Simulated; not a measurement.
# Cs2FeF6Na, r2SCAN: a self-consistent calculation at fixed positions

Program: an electronic-structure code (development build), plane waves with its own PAW datasets. The cell is strained, with displaced atoms. It was generated, and needn't be a real material.

## Input

Lengths are in Å, energies in eV and positions fractional. Keys for the starting density, mixing and convergence are left out.

```yaml
crystal:
  lattice:
    - [-0.002414, 4.284599, 4.282397]
    - [4.278699, -0.001332, 4.281315]
    - [4.278181, 4.282999, -0.000814]
  atoms:
    - { symbol: Cs, position: [0.252433, 0.243501, 0.257103] }
    - { symbol: Cs, position: [0.742033, 0.746753, 0.762458] }
    - { symbol: Fe, position: [0.995897, 0.000616, 0.007157], spin: 4.0 }
    - { symbol: F, position: [0.775327, 0.225013, 0.225277] }
    - { symbol: F, position: [0.220744, 0.779994, 0.221894] }
    - { symbol: F, position: [0.222796, 0.768223, 0.781325] }
    - { symbol: F, position: [0.781752, 0.212615, 0.778385] }
    - { symbol: F, position: [0.216505, 0.226169, 0.771176] }
    - { symbol: F, position: [0.782055, 0.777931, 0.215604] }
    - { symbol: Na, position: [0.491159, 0.513113, 0.503271] }
kpoints:
  mp_grid: { grid: [4, 4, 4], shift: [0.0, 0.5, 0.5] }
magnetization:
  spin_polarized: true
scf:
  occupations: { method: fermi_dirac }
hamiltonian:
  pseudopotentials: { kind: paw }
  xc: r2scan
basis:
  ecutwfc: 500
```

## Result

- Free energy: -22216.6874 eV per cell, -2221.6687 eV per atom (its zero depends on the PAW datasets)
- Energy extrapolated to zero smearing: -22216.6874 eV per cell
- Valence electrons: 85
- k-points at the start of the run: 32
- Spin: collinear
- Total spin moment of the cell: about 5.0 μB

Electrons near each atom are the smooth valence density's integral over a sphere (radii in Å: Cs 1.40, Fe 1.40, F 0.96, Na 1.40). The spheres may overlap, only waves up to 11 Å⁻¹ are summed, and the values aren't ionic charges. The spin moments are the program's own, from other spheres that don't overlap.

| Atom | Electrons | Spin moment, μB |
|---|---|---|
| Cs 1 | 6.73 | 0.00 |
| Cs 2 | 6.73 | 0.00 |
| Fe 3 | 16.37 | 3.96 |
| F 4 | 6.76 | 0.11 |
| F 5 | 6.77 | 0.11 |
| F 6 | 6.76 | 0.09 |
| F 7 | 6.76 | 0.10 |
| F 8 | 6.76 | 0.10 |
| F 9 | 6.77 | 0.11 |
| Na 10 | 8.31 | 0.00 |

Long-wave Fourier components of the smooth valence density, as the integral over the cell of the density times exp(-iG·r), in electrons:

| h k l | d, Å | Re | Im |
|---|---|---|---|
| 1 0 0 | 4.947 | 12.7 | -0.10 |
| 0 1 0 | 4.945 | 12.5 | 0.66 |
| 0 0 1 | 4.944 | 12.8 | -0.38 |
| 1 1 1 | 4.943 | 12.3 | 0.20 |
| 1 0 1 | 4.285 | 23.7 | 0.96 |
| 1 1 0 | 4.282 | 23.7 | 0.24 |
| 0 1 1 | 4.280 | 23.4 | -0.45 |
| 1 -1 0 | 3.029 | 14.1 | 1.85 |
| 2 1 1 | 3.029 | 14.3 | -0.21 |
| 0 1 -1 | 3.029 | 14.2 | 1.39 |
| 1 0 -1 | 3.028 | 14.1 | 1.80 |
| 1 1 2 | 3.027 | 13.9 | -0.82 |
| 1 2 1 | 3.026 | 13.8 | -1.15 |
| 2 0 1 | 2.584 | 2.70 | -0.32 |

This state isn't known to be the ground state.
